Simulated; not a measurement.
# Rh4Sr2, revPBE with spin-orbit coupling: a self-consistent calculation at fixed positions

Program: an electronic-structure code (development build), plane waves with its own PAW datasets. The cell is strained, with displaced atoms. It was generated, and needn't be a real material.

## Input

Lengths are in Å, energies in eV and positions fractional. Keys for the starting density, mixing and convergence are left out.

```yaml
crystal:
  lattice:
    - [0.036249, 4.002643, 3.988901]
    - [3.850529, 0.026725, 3.998425]
    - [3.818253, 3.97989, 0.059001]
  atoms:
    - { symbol: Rh, position: [0.646369, 0.608314, 0.626121] }
    - { symbol: Rh, position: [0.148442, 0.630559, 0.617906] }
    - { symbol: Rh, position: [0.631135, 0.641781, 0.108733] }
    - { symbol: Rh, position: [0.609929, 0.17442, 0.611933] }
    - { symbol: Sr, position: [0.009678, 0.007922, 0.979563] }
    - { symbol: Sr, position: [0.262653, 0.230316, 0.231655] }
kpoints:
  mp_grid: { grid: [4, 4, 4], shift: [0.0, 0.5, 0.5] }
magnetization:
  noncollinear: true
  spin_orbit: true
scf:
  occupations: { method: methfessel_paxton, width: 0.1449 }
hamiltonian:
  pseudopotentials: { kind: paw_fr }
  xc: revpbe
basis:
  ecutwfc: 420
```

## Result

- Free energy: -32740.4893 eV per cell, -5456.7482 eV per atom (its zero depends on the PAW datasets)
- Energy extrapolated to zero smearing: -32740.4875 eV per cell
- Valence electrons: 88
- k-points at the start of the run: 32
- Spin: spinor wavefunctions, with every site's spin moment under 0.01 μB

Electrons near each atom are the smooth valence density's integral over a sphere (radii in Å: Rh 1.40, Sr 1.40). The spheres may overlap, only waves up to 11 Å⁻¹ are summed, and the values aren't ionic charges.

| Atom | Electrons |
|---|---|
| Rh 1 | 16.18 |
| Rh 2 | 16.20 |
| Rh 3 | 16.17 |
| Rh 4 | 16.23 |
| Sr 5 | 8.16 |
| Sr 6 | 8.18 |

Long-wave Fourier components of the smooth valence density, as its integral over the cell times exp(-iG·r), in electrons:

| h k l | d, Å | Re | Im |
|---|---|---|---|
| 1 1 1 | 4.570 | -16.3 | -9.76 |
| 0 1 0 | 4.530 | -14.8 | 10.1 |
| 1 0 0 | 4.513 | -13.8 | 11.6 |
| 0 0 1 | 4.480 | -12.1 | 13.4 |
| 1 0 1 | 3.978 | 0.94 | 0.42 |
| 1 1 0 | 3.963 | 2.85 | -1.33 |
| 0 1 1 | 3.816 | 4.42 | -1.21 |
| 2 1 1 | 2.825 | 8.92 | 3.55 |
| 0 1 -1 | 2.790 | 9.10 | 5.57 |
| 1 2 1 | 2.773 | 8.80 | 1.50 |
| 1 1 2 | 2.755 | 7.93 | 0.11 |
| 1 -1 0 | 2.752 | 8.61 | -5.36 |
| 1 0 -1 | 2.725 | 8.08 | 0.60 |
| 2 2 1 | 2.403 | 12.4 | -18.5 |

This state isn't known to be the ground state.
